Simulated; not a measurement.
# Ga2H2SrBrTiCa3, r2SCAN: a self-consistent calculation at fixed positions

Program: an electronic-structure code (development build), plane waves with its own PAW datasets. The cell is a stack of two films. It was generated, and needn't be a real material.

## Input

Lengths are in Å, energies in eV and positions fractional. Keys for the starting density, mixing and convergence are left out.

```yaml
crystal:
  lattice:
    - [4.561647, 0.115519, -0.043603]
    - [0.119353, 4.863883, -0.005319]
    - [-0.089641, -0.010583, 9.607094]
  atoms:
    - { symbol: Ga, position: [0.434056, 0.871499, 0.186724] }
    - { symbol: Ga, position: [0.941166, 0.930341, 0.31127] }
    - { symbol: H, position: [0.474845, 0.517131, 0.196455] }
    - { symbol: H, position: [0.957401, 0.292485, 0.319279] }
    - { symbol: Sr, position: [0.979107, 0.402532, 0.071916] }
    - { symbol: Br, position: [0.08853, 0.46693, 0.563113] }
    - { symbol: Ti, position: [0.577161, 0.995002, 0.823105] }
    - { symbol: Ca, position: [0.582036, 0.483375, 0.832209] }
    - { symbol: Ca, position: [0.596735, 0.959657, 0.5487] }
    - { symbol: Ca, position: [0.082286, 0.9941, 0.819608] }
kpoints:
  mp_grid: { grid: [4, 4, 2], shift: [0.5, 0.0, 0.0] }
magnetization:
  spin_polarized: false
scf:
  occupations: { method: fermi_dirac }
  lower_state_search: "off"
hamiltonian:
  pseudopotentials: { kind: paw }
  xc: r2scan
basis:
  ecutwfc: 500
```

## Result

- Free energy: -21924.6735 eV per cell, -2192.4674 eV per atom (its zero depends on the PAW datasets)
- Energy extrapolated to zero smearing: -21924.5628 eV per cell
- Valence electrons: 87
- k-points at the start of the run: 16
- Spin: not polarised

Electrons near each atom are the smooth valence density's integral over a sphere (radii in Å: Ga 1.40, H 0.66, Sr 1.40, Br 1.40, Ti 1.40, Ca 1.40). The spheres may overlap, only waves up to 11 Å⁻¹ are summed, and the values aren't ionic charges.

| Atom | Electrons |
|---|---|
| Ga 1 | 12.01 |
| Ga 2 | 12.08 |
| H 3 | 0.65 |
| H 4 | 0.64 |
| Sr 5 | 8.07 |
| Br 6 | 6.05 |
| Ti 7 | 11.53 |
| Ca 8 | 8.90 |
| Ca 9 | 8.51 |
| Ca 10 | 9.07 |

Long-wave Fourier components of the smooth valence density, as its integral over the cell times exp(-iG·r), in electrons:

| h k l | d, Å | Re | Im |
|---|---|---|---|
| 0 0 1 | 9.606 | 7.07 | 3.10 |
| 0 1 0 | 4.859 | 23.3 | 8.61 |
| 0 0 2 | 4.803 | -18.0 | 6.92 |
| 1 0 0 | 4.557 | -3.58 | 6.69 |
| 0 1 -1 | 4.339 | -13.5 | 0.73 |
| 0 1 1 | 4.333 | 4.57 | -6.03 |
| 1 0 -1 | 4.147 | -0.56 | 8.22 |
| 1 0 1 | 4.087 | -8.47 | -12.1 |
| 0 1 -2 | 3.418 | -17.3 | -18.5 |
| 0 1 2 | 3.413 | -15.4 | 1.55 |
| 1 1 0 | 3.410 | -5.04 | -4.73 |
| 1 0 -2 | 3.337 | 12.2 | -3.99 |
| 1 0 2 | 3.275 | -2.84 | 4.48 |
| 1 -1 0 | 3.244 | -6.61 | 10.3 |

This state isn't known to be the ground state.
